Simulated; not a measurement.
# Nb2P2Pb2, r2SCAN: a self-consistent calculation at fixed positions

Program: an electronic-structure code (development build), plane waves with its own PAW datasets. The cell is a known structure type with other elements put in, at an estimated volume. It was generated, and needn't be a real material.

## Input

Lengths are in Å, energies in eV and positions fractional. Keys for the starting density, mixing and convergence are left out.

```yaml
crystal:
  lattice:
    - [0.0, 0.0, 4.967549]
    - [3.567238, 0.0, 0.0]
    - [1.783619, 6.352403, -2.483774]
  atoms:
    - { symbol: Nb, position: [0.6188, 0.8812, 0.2376] }
    - { symbol: Nb, position: [0.3812, 0.1188, 0.7624] }
    - { symbol: P, position: [0.221, 0.5, 0.0] }
    - { symbol: P, position: [0.779, 0.5, 0.0] }
    - { symbol: Pb, position: [0.211, 0.789, 0.422] }
    - { symbol: Pb, position: [0.789, 0.211, 0.578] }
kpoints:
  mp_grid: { grid: [4, 5, 3], shift: [0.5, 0.5, 0.5] }
magnetization:
  spin_polarized: false
scf:
  occupations: { method: fermi_dirac, width: 0.0497 }
  lower_state_search: "off"
hamiltonian:
  pseudopotentials: { kind: paw }
  xc: r2scan
basis:
  ecutwfc: 500
```

## Result

- Free energy: -34486.7175 eV per cell, -5747.7862 eV per atom (its zero depends on the PAW datasets)
- Energy extrapolated to zero smearing: -34486.6969 eV per cell
- Valence electrons: 64
- k-points at the start of the run: 30
- Spin: not polarised

Electrons near each atom are the smooth valence density's integral over a sphere (radii in Å: Nb 1.40, P 1.39, Pb 1.40). The spheres may overlap, only waves up to 11 Å⁻¹ are summed, and the values aren't ionic charges.

| Atom | Electrons |
|---|---|
| Nb 1 | 11.46 |
| Nb 2 | 11.46 |
| P 3 | 4.72 |
| P 4 | 4.72 |
| Pb 5 | 12.39 |
| Pb 6 | 12.39 |

Long-wave Fourier components of the smooth valence density, as its integral over the cell times exp(-iG·r), in electrons:

| h k l | d, Å | Re | Im |
|---|---|---|---|
| 0 0 1 | 6.352 | -11.4 | 0.00 |
| 1 0 -1 | 4.627 | -7.93 | 0.00 |
| 1 0 0 | 4.627 | -7.92 | 0.00 |
| 0 1 0 | 3.434 | 11.1 | 0.00 |
| 0 1 1 | 3.434 | 11.1 | 0.00 |
| 1 0 -2 | 3.223 | -1.06 | 0.00 |
| 1 0 1 | 3.223 | -1.06 | 0.00 |
| 0 0 2 | 3.176 | -1.44 | 0.00 |
| 1 1 0 | 2.897 | 0.90 | 0.00 |
| 1 -1 -1 | 2.897 | 0.91 | 0.00 |
| 0 1 2 | 2.728 | -19.3 | 0.00 |
| 0 1 -1 | 2.728 | -19.3 | 0.00 |
| 1 1 -1 | 2.636 | -12.8 | 0.00 |
| 1 1 1 | 2.636 | -12.8 | 0.00 |

This state isn't known to be the ground state.
